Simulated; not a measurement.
# Sr2ZnN2, r2SCAN: a self-consistent calculation at fixed positions

Program: an electronic-structure code (development build), plane waves with its own PAW datasets. The cell is a slab in vacuum. It was generated, and needn't be a real material.

## Input

Lengths are in Å, energies in eV and positions fractional. Keys for the starting density, mixing and convergence are left out.

```yaml
crystal:
  lattice:
    - [5.497845, 0.0, 0.0]
    - [-2.769045, -8.476004, 0.0]
    - [0.0, 0.0, 18.40407202]
  atoms:
    - { symbol: Sr, position: [0.65066, 0.149678, 0.53814569] }
    - { symbol: Sr, position: [0.823574, 0.553813, 0.51202198] }
    - { symbol: Zn, position: [0.096435, 0.961461, 0.46185431] }
    - { symbol: "N", position: [0.385509, 0.60838, 0.52558184] }
    - { symbol: "N", position: [0.1394, 0.101162, 0.53728923] }
kpoints:
  mp_grid: { grid: [4, 2, 1], shift: [0.5, 0.0, 0.0] }
magnetization:
  spin_polarized: false
scf:
  occupations: { method: fermi_dirac }
  lower_state_search: "off"
hamiltonian:
  pseudopotentials: { kind: paw }
  xc: r2scan
efield:
  axis: 3
  dipole_correction: true
  amplitude: 0.133
basis:
  ecutwfc: 500
```

## Result

- Free energy: -11198.4496 eV per cell, -2239.6899 eV per atom (its zero depends on the PAW datasets)
- Energy extrapolated to zero smearing: -11198.3297 eV per cell
- Valence electrons: 42
- k-points at the start of the run: 4
- Spin: not polarised

Electrons near each atom are the smooth valence density's integral over a sphere (radii in Å: Sr 1.40, Zn 1.40, N 1.02). The spheres may overlap, only waves up to 11 Å⁻¹ are summed, and the values aren't ionic charges.

| Atom | Electrons |
|---|---|
| Sr 1 | 7.92 |
| Sr 2 | 7.94 |
| Zn 3 | 11.36 |
| N 4 | 4.32 |
| N 5 | 4.58 |

Long-wave Fourier components of the smooth valence density, as its integral over the cell times exp(-iG·r), in electrons:

| h k l | d, Å | Re | Im |
|---|---|---|---|
| 0 0 1 | 18.404 | -40.4 | 2.13 |
| 0 0 2 | 9.202 | 36.0 | -3.92 |
| 0 1 0 | 8.476 | 8.14 | -0.95 |
| 0 1 1 | 7.699 | -5.39 | -0.94 |
| 0 1 -1 | 7.699 | -9.78 | 2.53 |
| 0 1 2 | 6.234 | 2.00 | 2.96 |
| 0 1 -2 | 6.234 | 10.1 | -3.67 |
| 0 0 3 | 6.135 | -29.6 | 5.12 |
| 1 -1 0 | 5.233 | 4.65 | -11.1 |
| 1 0 0 | 5.226 | 7.09 | -1.07 |
| 1 -1 1 | 5.034 | -6.29 | 8.67 |
| 1 -1 -1 | 5.034 | -2.65 | 12.8 |
| 1 0 1 | 5.027 | -8.66 | -1.64 |
| 1 0 -1 | 5.027 | -5.05 | 3.51 |

This state isn't known to be the ground state.
